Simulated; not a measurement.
# Mg4Li4N4, PBE: a self-consistent calculation at fixed positions

Program: an electronic-structure code (development build), plane waves with its own PAW datasets. The cell is strained, with displaced atoms. It was generated, and needn't be a real material.

## Input

Lengths are in Å, energies in eV and positions fractional. Keys for the starting density, mixing and convergence are left out.

```yaml
crystal:
  lattice:
    - [7.077759, -0.116732, 0.070618]
    - [-0.057186, 3.448349, 0.002778]
    - [0.049465, 0.003972, 4.881845]
  atoms:
    - { symbol: Mg, position: [0.143519, 0.274192, 0.020747] }
    - { symbol: Mg, position: [0.359733, 0.777226, 0.502851] }
    - { symbol: Mg, position: [0.666447, 0.216972, 0.485017] }
    - { symbol: Mg, position: [0.864757, 0.699001, 0.975049] }
    - { symbol: Li, position: [0.10432, 0.225583, 0.492735] }
    - { symbol: Li, position: [0.386346, 0.766391, 0.026329] }
    - { symbol: Li, position: [0.594042, 0.299431, 0.989164] }
    - { symbol: Li, position: [0.901855, 0.693528, 0.461636] }
    - { symbol: "N", position: [0.381227, 0.235161, 0.25772] }
    - { symbol: "N", position: [0.10861, 0.7176, 0.721959] }
    - { symbol: "N", position: [0.883578, 0.278319, 0.216815] }
    - { symbol: "N", position: [0.640283, 0.755132, 0.681471] }
kpoints:
  mp_grid: { grid: [3, 5, 4], shift: [0.0, 0.5, 0.0] }
magnetization:
  spin_polarized: false
scf:
  occupations: { method: fermi_dirac }
  lower_state_search: "off"
hamiltonian:
  pseudopotentials: { kind: paw }
  xc: pbe
basis:
  ecutwfc: 420
```

## Result

- Free energy: -10055.7453 eV per cell, -837.9788 eV per atom (its zero depends on the PAW datasets)
- Energy extrapolated to zero smearing: -10055.7453 eV per cell
- Valence electrons: 72
- k-points at the start of the run: 31
- Spin: not polarised

Electrons near each atom are the smooth valence density's integral over a sphere (radii in Å: Mg 1.40, Li 1.40, N 1.02). The spheres may overlap, only waves up to 11 Å⁻¹ are summed, and the values aren't ionic charges.

| Atom | Electrons |
|---|---|
| Mg 1 | 9.64 |
| Mg 2 | 9.73 |
| Mg 3 | 10.02 |
| Mg 4 | 9.85 |
| Li 5 | 3.65 |
| Li 6 | 3.44 |
| Li 7 | 3.37 |
| Li 8 | 3.99 |
| N 9 | 4.92 |
| N 10 | 4.87 |
| N 11 | 4.99 |
| N 12 | 4.91 |

Long-wave Fourier components of the smooth valence density, as the integral over the cell of the density times exp(-iG·r), in electrons:

| h k l | d, Å | Re | Im |
|---|---|---|---|
| 1 0 0 | 7.074 | 2.13 | 0.86 |
| 0 0 1 | 4.881 | -2.15 | -1.69 |
| 1 0 1 | 4.056 | 12.1 | -0.35 |
| 1 0 -1 | 3.980 | 15.1 | -2.19 |
| 2 0 0 | 3.537 | -4.87 | 1.25 |
| 0 1 0 | 3.447 | -2.52 | -0.29 |
| 1 -1 0 | 3.140 | -5.43 | -1.24 |
| 1 1 0 | 3.059 | -4.79 | -2.06 |
| 2 0 1 | 2.892 | 14.0 | 1.75 |
| 2 0 -1 | 2.837 | -8.84 | 2.37 |
| 0 1 1 | 2.818 | -20.9 | -3.28 |
| 0 1 -1 | 2.813 | 9.03 | -2.20 |
| 1 -1 1 | 2.649 | 16.1 | -1.41 |
| 1 -1 -1 | 2.632 | 14.7 | -2.94 |

This state isn't known to be the ground state.
